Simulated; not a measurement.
# H2Cl2, r2SCAN: a self-consistent calculation at fixed positions

Program: an electronic-structure code (development build), plane waves with its own PAW datasets. The cell is strained, with displaced atoms. It was generated, and needn't be a real material.

## Input

Lengths are in Å, energies in eV and positions fractional. Keys for the starting density, mixing and convergence are left out.

```yaml
crystal:
  lattice:
    - [-2.812916, 5.437138, 2.852976]
    - [2.781024, 0.054869, 2.711345]
    - [2.817542, 2.711707, 0.01835]
  atoms:
    - { symbol: H, position: [0.998248, 0.01696, 0.036368] }
    - { symbol: H, position: [0.519669, 0.514492, 0.110689] }
    - { symbol: Cl, position: [0.230447, 0.668277, 0.579471] }
    - { symbol: Cl, position: [0.747645, 0.285973, 0.355911] }
kpoints:
  mp_grid: { grid: [3, 6, 6], shift: [0.0, 0.5, 0.5] }
magnetization:
  spin_polarized: false
scf:
  occupations: { method: fermi_dirac }
  lower_state_search: "off"
hamiltonian:
  pseudopotentials: { kind: paw }
  xc: r2scan
basis:
  ecutwfc: 500
```

## Result

- Free energy: -2195.6118 eV per cell, -548.9030 eV per atom (its zero depends on the PAW datasets)
- Energy extrapolated to zero smearing: -2195.6114 eV per cell
- Valence electrons: 16
- k-points at the start of the run: 54
- Spin: not polarised

Electrons near each atom are the smooth valence density's integral over a sphere (radii in Å: H 0.66, Cl 1.28). The spheres may overlap, only waves up to 11 Å⁻¹ are summed, and the values aren't ionic charges.

| Atom | Electrons |
|---|---|
| H 1 | 0.29 |
| H 2 | 0.33 |
| Cl 3 | 5.98 |
| Cl 4 | 5.97 |

Long-wave Fourier components of the smooth valence density, as its integral over the cell times exp(-iG·r), in electrons:

| h k l | d, Å | Re | Im |
|---|---|---|---|
| 1 0 0 | 6.439 | 0.66 | 0.08 |
| 0 1 1 | 3.365 | -2.30 | -0.75 |
| 0 1 0 | 3.255 | -2.80 | -0.38 |
| 1 0 1 | 3.255 | 4.64 | 1.53 |
| 2 0 0 | 3.220 | -6.61 | -1.23 |
| 1 1 1 | 3.196 | -5.88 | -3.50 |
| 0 0 1 | 3.164 | -4.73 | -1.53 |
| 1 -1 0 | 3.110 | -6.00 | 0.53 |
| 1 -1 -1 | 2.807 | 6.12 | -1.16 |
| 1 1 0 | 2.736 | 5.95 | 1.03 |
| 2 0 1 | 2.700 | 5.03 | 1.25 |
| 1 0 -1 | 2.552 | -3.48 | 0.40 |
| 2 1 1 | 2.534 | 1.18 | 0.74 |
| 2 -1 0 | 2.495 | 1.31 | 0.07 |

This state isn't known to be the ground state.
